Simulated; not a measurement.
# Fe2Cl2O2, a composed functional: a self-consistent calculation at fixed positions

Program: an electronic-structure code (development build), plane waves with its own PAW datasets. The cell is strained, with displaced atoms. It was generated, and needn't be a real material.

## Input

Lengths are in Å, energies in eV and positions fractional. Keys for the starting density, mixing and convergence are left out.

```yaml
crystal:
  lattice:
    - [3.851385, -0.016392, -0.119901]
    - [-0.03344, 7.696478, -0.237163]
    - [-0.105512, -0.102306, 3.383539]
  atoms:
    - { symbol: Fe, position: [0.974278, 0.112986, 0.508329], spin: 4.0 }
    - { symbol: Fe, position: [0.51795, 0.880954, 0.996341], spin: 4.0 }
    - { symbol: Cl, position: [0.039098, 0.295431, 0.06319] }
    - { symbol: Cl, position: [0.506361, 0.700414, 0.470475] }
    - { symbol: O, position: [0.018868, 0.893146, 0.972331] }
    - { symbol: O, position: [0.516219, 0.096127, 0.485715] }
kpoints:
  mp_grid: { grid: [5, 3, 5], shift: [0, 0, 0] }
magnetization:
  spin_polarized: true
scf:
  occupations: { method: fermi_dirac }
hamiltonian:
  pseudopotentials: { kind: paw }
  xc:
    exchange: pbe
    correlation: pbe
    exx: { coeff: 0.472, omega: 0.243 }
basis:
  ecutwfc: 420
```

## Result

- Free energy: -12255.6309 eV per cell, -2042.6052 eV per atom (its zero depends on the PAW datasets)
- Energy extrapolated to zero smearing: -12255.6309 eV per cell
- Valence electrons: 58
- k-points at the start of the run: 38
- Spin: collinear
- Total spin moment of the cell: about 10.0 μB

Electrons near each atom are the smooth valence density's integral over a sphere (radii in Å: Fe 1.40, Cl 1.28, O 0.95). The spheres may overlap, only waves up to 11 Å⁻¹ are summed, and the values aren't ionic charges. The spin moments are the program's own, from other spheres that don't overlap.

| Atom | Electrons | Spin moment, μB |
|---|---|---|
| Fe 1 | 15.81 | 3.87 |
| Fe 2 | 15.66 | 4.07 |
| Cl 3 | 6.42 | 0.16 |
| Cl 4 | 6.43 | 0.17 |
| O 5 | 5.75 | 0.38 |
| O 6 | 5.79 | 0.38 |

Long-wave Fourier components of the smooth valence density, as its integral over the cell times exp(-iG·r), in electrons:

| h k l | d, Å | Re | Im |
|---|---|---|---|
| 0 1 0 | 7.685 | 27.7 | 0.69 |
| 1 0 0 | 3.846 | -0.20 | 2.42 |
| 0 2 0 | 3.843 | -1.98 | 0.10 |
| 1 -1 0 | 3.455 | 0.31 | 20.3 |
| 1 1 0 | 3.423 | 0.07 | -14.9 |
| 0 0 1 | 3.374 | -0.30 | -1.08 |
| 0 1 -1 | 3.162 | 0.93 | 12.2 |
| 0 1 1 | 3.022 | -1.59 | 15.1 |
| 1 -2 0 | 2.734 | -1.63 | 10.3 |
| 1 2 0 | 2.703 | 2.06 | -8.46 |
| 1 0 -1 | 2.619 | -6.52 | -2.98 |
| 0 2 -1 | 2.616 | -0.77 | 29.5 |
| 0 3 0 | 2.562 | -10.3 | -0.79 |
| 1 1 -1 | 2.510 | -10.9 | -2.36 |

This state isn't known to be the ground state.
